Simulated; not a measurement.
# Pd6Tb2, PBE: a self-consistent calculation at fixed positions

Program: an electronic-structure code (development build), plane waves with its own PAW datasets. The cell is a slab in vacuum. It was generated, and needn't be a real material.

## Input

Lengths are in Å, energies in eV and positions fractional. Keys for the starting density, mixing and convergence are left out.

```yaml
crystal:
  lattice:
    - [4.041404, 0.0, 0.0]
    - [0.264589, -5.5897, 0.0]
    - [0.0, 0.0, 16.652497]
  atoms:
    - { symbol: Pd, position: [0.522249, 0.361804, 0.130643], spin: 1.0 }
    - { symbol: Pd, position: [0.539495, 0.829334, 0.293912], spin: -1.0 }
    - { symbol: Pd, position: [0.032755, 0.615393, 0.044206], spin: 1.0 }
    - { symbol: Pd, position: [0.946593, 0.147234, 0.21145], spin: -1.0 }
    - { symbol: Pd, position: [0.560964, 0.852518, 0.125208], spin: 1.0 }
    - { symbol: Pd, position: [0.459842, 0.399393, 0.296524], spin: -1.0 }
    - { symbol: Tb, position: [0.944574, 0.117764, 0.046415], spin: 6.0 }
    - { symbol: Tb, position: [0.997376, 0.596206, 0.197896], spin: -6.0 }
kpoints:
  mp_grid: { grid: [5, 3, 1], shift: [0.5, 0.0, 0.0] }
magnetization:
  spin_polarized: true
scf:
  occupations: { method: fermi_dirac, width: 0.0813 }
hamiltonian:
  pseudopotentials: { kind: paw }
  xc: pbe
basis:
  ecutwfc: 420
```

## Result

- Free energy: -61724.3937 eV per cell, -7715.5492 eV per atom (its zero depends on the PAW datasets)
- Energy extrapolated to zero smearing: -61724.2772 eV per cell
- Valence electrons: 146
- k-points at the start of the run: 8
- Spin: collinear
- Total spin moment of the cell: about -0.2 μB

Electrons near each atom are the smooth valence density's integral over a sphere (radii in Å: Pd 1.40, Tb 1.40). The spheres may overlap, only waves up to 11 Å⁻¹ are summed, and the values aren't ionic charges. The spin moments are the program's own, from other spheres that don't overlap.

| Atom | Electrons | Spin moment, μB |
|---|---|---|
| Pd 1 | 17.67 | -0.01 |
| Pd 2 | 17.26 | -0.05 |
| Pd 3 | 17.38 | -0.01 |
| Pd 4 | 17.49 | -0.03 |
| Pd 5 | 17.55 | -0.02 |
| Pd 6 | 17.31 | -0.04 |
| Tb 7 | 17.00 | 5.78 |
| Tb 8 | 17.27 | -5.97 |

Long-wave Fourier components of the smooth valence density, as its integral over the cell times exp(-iG·r), in electrons:

| h k l | d, Å | Re | Im |
|---|---|---|---|
| 0 0 1 | 16.652 | 59.7 | -105 |
| 0 0 2 | 8.326 | -29.7 | -52.8 |
| 0 1 0 | 5.590 | -9.73 | 1.44 |
| 0 0 3 | 5.551 | -2.72 | -3.65 |
| 0 1 1 | 5.299 | -0.20 | 7.99 |
| 0 1 -1 | 5.299 | -1.44 | -9.17 |
| 0 1 2 | 4.641 | 3.84 | 1.66 |
| 0 1 -2 | 4.641 | 8.29 | 0.03 |
| 0 0 4 | 4.163 | 7.36 | -24.3 |
| 1 0 0 | 4.037 | -0.10 | 13.9 |
| 0 1 3 | 3.939 | 2.34 | 0.98 |
| 0 1 -3 | 3.939 | -0.95 | 7.46 |
| 1 0 1 | 3.923 | 32.2 | 19.6 |
| 1 0 -1 | 3.923 | 11.6 | -3.64 |

This state isn't known to be the ground state. An open f shell has many self-consistent states, and a run often ends in a higher one.
